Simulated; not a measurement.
# YGa4Te2, PBE: a self-consistent calculation at fixed positions

Program: an electronic-structure code (development build), plane waves with its own PAW datasets. The cell is a known structure type with other elements put in, at an estimated volume. It was generated, and needn't be a real material.

## Input

Lengths are in Å, energies in eV and positions fractional. Keys for the starting density, mixing and convergence are left out.

```yaml
crystal:
  lattice:
    - [-3.636901, 3.636901, 2.971508]
    - [3.636901, -3.636901, 2.971508]
    - [3.636901, 3.636901, -2.971508]
  atoms:
    - { symbol: "Y", position: [0.0, 0.0, 0.0] }
    - { symbol: Ga, position: [0.303, 0.303, 0.606] }
    - { symbol: Ga, position: [0.303, 0.697, 0.0] }
    - { symbol: Ga, position: [0.697, 0.697, 0.394] }
    - { symbol: Ga, position: [0.697, 0.303, 0.0] }
    - { symbol: Te, position: [0.75, 0.25, 0.5] }
    - { symbol: Te, position: [0.25, 0.75, 0.5] }
kpoints:
  mp_grid: { grid: [4, 4, 4], shift: [0.5, 0.5, 0.5] }
magnetization:
  spin_polarized: false
scf:
  occupations: { method: fermi_dirac }
  lower_state_search: "off"
hamiltonian:
  pseudopotentials: { kind: paw }
  xc: pbe
basis:
  ecutwfc: 420
```

## Result

- Free energy: -32939.9447 eV per cell, -4705.7064 eV per atom (its zero depends on the PAW datasets)
- Energy extrapolated to zero smearing: -32939.8647 eV per cell
- Valence electrons: 95
- k-points at the start of the run: 11
- Spin: not polarised

Electrons near each atom are the smooth valence density's integral over a sphere (radii in Å: Y 1.40, Ga 1.40, Te 1.40). The spheres may overlap, only waves up to 11 Å⁻¹ are summed, and the values aren't ionic charges.

| Atom | Electrons |
|---|---|
| Y 1 | 8.75 |
| Ga 2 | 11.88 |
| Ga 3 | 11.88 |
| Ga 4 | 11.88 |
| Ga 5 | 11.88 |
| Te 6 | 14.10 |
| Te 7 | 14.10 |

Long-wave Fourier components of the smooth valence density, as its integral over the cell times exp(-iG·r), in electrons:

| h k l | d, Å | Re | Im |
|---|---|---|---|
| 0 0 1 | 5.143 | -13.0 | 0.00 |
| 1 -1 0 | 5.143 | -13.0 | 0.00 |
| 0 1 -1 | 4.602 | -6.69 | 0.00 |
| 0 1 0 | 4.602 | -6.69 | 0.00 |
| 1 0 0 | 4.602 | -6.69 | 0.00 |
| 1 0 -1 | 4.602 | -6.69 | 0.00 |
| 1 -1 1 | 3.637 | -3.50 | 0.00 |
| 1 -1 -1 | 3.637 | -3.50 | 0.00 |
| 1 1 -1 | 2.971 | 22.7 | 0.00 |
| 0 1 1 | 2.853 | 13.9 | 0.00 |
| 0 1 -2 | 2.853 | 13.9 | 0.00 |
| 1 0 1 | 2.853 | 13.9 | 0.00 |
| 1 0 -2 | 2.853 | 13.9 | 0.00 |
| 1 -2 0 | 2.853 | 13.9 | 0.00 |

This state isn't known to be the ground state.
